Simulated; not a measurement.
# Sr2Ni4P7As, PBE: a self-consistent calculation at fixed positions

Program: an electronic-structure code (development build), plane waves with its own PAW datasets. The cell is a crystal's, with a point defect. It was generated, and needn't be a real material.

## Input

Lengths are in Å, energies in eV and positions fractional. Keys for the starting density, mixing and convergence are left out.

```yaml
crystal:
  lattice:
    - [-5.221118, -0.013993, -0.085588]
    - [2.766788, 0.179826, 9.138492]
    - [2.623439, 4.980195, 0.129948]
  atoms:
    - { symbol: Sr, position: [0.629515, 0.246986, 0.281602] }
    - { symbol: Sr, position: [0.380438, 0.75273, 0.733325] }
    - { symbol: Ni, position: [0.040409, 0.01941, 0.267154] }
    - { symbol: Ni, position: [0.26474, 0.481412, 0.227642] }
    - { symbol: Ni, position: [0.975189, 0.978754, 0.752247] }
    - { symbol: Ni, position: [0.766141, 0.519061, 0.75405] }
    - { symbol: P, position: [0.340322, 0.127544, 0.658713] }
    - { symbol: As, position: [0.855488, 0.128551, 0.865792] }
    - { symbol: P, position: [0.069567, 0.347003, 0.872177] }
    - { symbol: P, position: [0.333083, 0.34533, 0.651973] }
    - { symbol: P, position: [0.687188, 0.877865, 0.353617] }
    - { symbol: P, position: [0.180446, 0.86735, 0.116515] }
    - { symbol: P, position: [0.92465, 0.630983, 0.116153] }
    - { symbol: P, position: [0.688103, 0.647906, 0.386998] }
kpoints:
  mp_grid: { grid: [4, 2, 4], shift: [0.5, 0.0, 0.5] }
magnetization:
  spin_polarized: false
scf:
  occupations: { method: fermi_dirac }
  lower_state_search: "off"
hamiltonian:
  pseudopotentials: { kind: paw }
  xc: pbe
basis:
  ecutwfc: 420
```

## Result

- Free energy: -40599.5704 eV per cell, -2899.9693 eV per atom (its zero depends on the PAW datasets)
- Energy extrapolated to zero smearing: -40599.4779 eV per cell
- Valence electrons: 142
- k-points at the start of the run: 16
- Spin: not polarised

Electrons near each atom are the smooth valence density's integral over a sphere (radii in Å: Sr 1.40, Ni 1.38, P 1.39, As 1.40). The spheres may overlap, only waves up to 11 Å⁻¹ are summed, and the values aren't ionic charges.

| Atom | Electrons |
|---|---|
| Sr 1 | 8.09 |
| Sr 2 | 8.05 |
| Ni 3 | 18.27 |
| Ni 4 | 17.93 |
| Ni 5 | 18.59 |
| Ni 6 | 18.12 |
| P 7 | 5.09 |
| As 8 | 15.07 |
| P 9 | 5.18 |
| P 10 | 4.99 |
| P 11 | 5.07 |
| P 12 | 5.04 |
| P 13 | 4.81 |
| P 14 | 5.04 |

Long-wave Fourier components of the smooth valence density, as its integral over the cell times exp(-iG·r), in electrons:

| h k l | d, Å | Re | Im |
|---|---|---|---|
| 0 1 0 | 9.088 | 8.64 | -7.32 |
| 0 0 1 | 4.971 | 6.38 | 8.41 |
| 0 2 0 | 4.544 | 43.5 | -9.20 |
| 1 -1 -1 | 4.537 | -16.2 | 11.1 |
| 1 -1 0 | 4.484 | 29.1 | 6.86 |
| 1 0 0 | 4.457 | 30.4 | 6.10 |
| 1 0 -1 | 4.437 | 40.2 | -5.36 |
| 0 1 1 | 4.429 | -1.77 | 0.70 |
| 0 1 -1 | 4.296 | 2.16 | -8.79 |
| 1 -2 -1 | 3.764 | 25.3 | 5.82 |
| 1 -2 0 | 3.693 | 16.8 | 4.84 |
| 1 1 0 | 3.648 | 34.1 | -0.47 |
| 1 1 -1 | 3.598 | -17.8 | -1.89 |
| 0 2 1 | 3.416 | 8.69 | -5.65 |

This state isn't known to be the ground state.
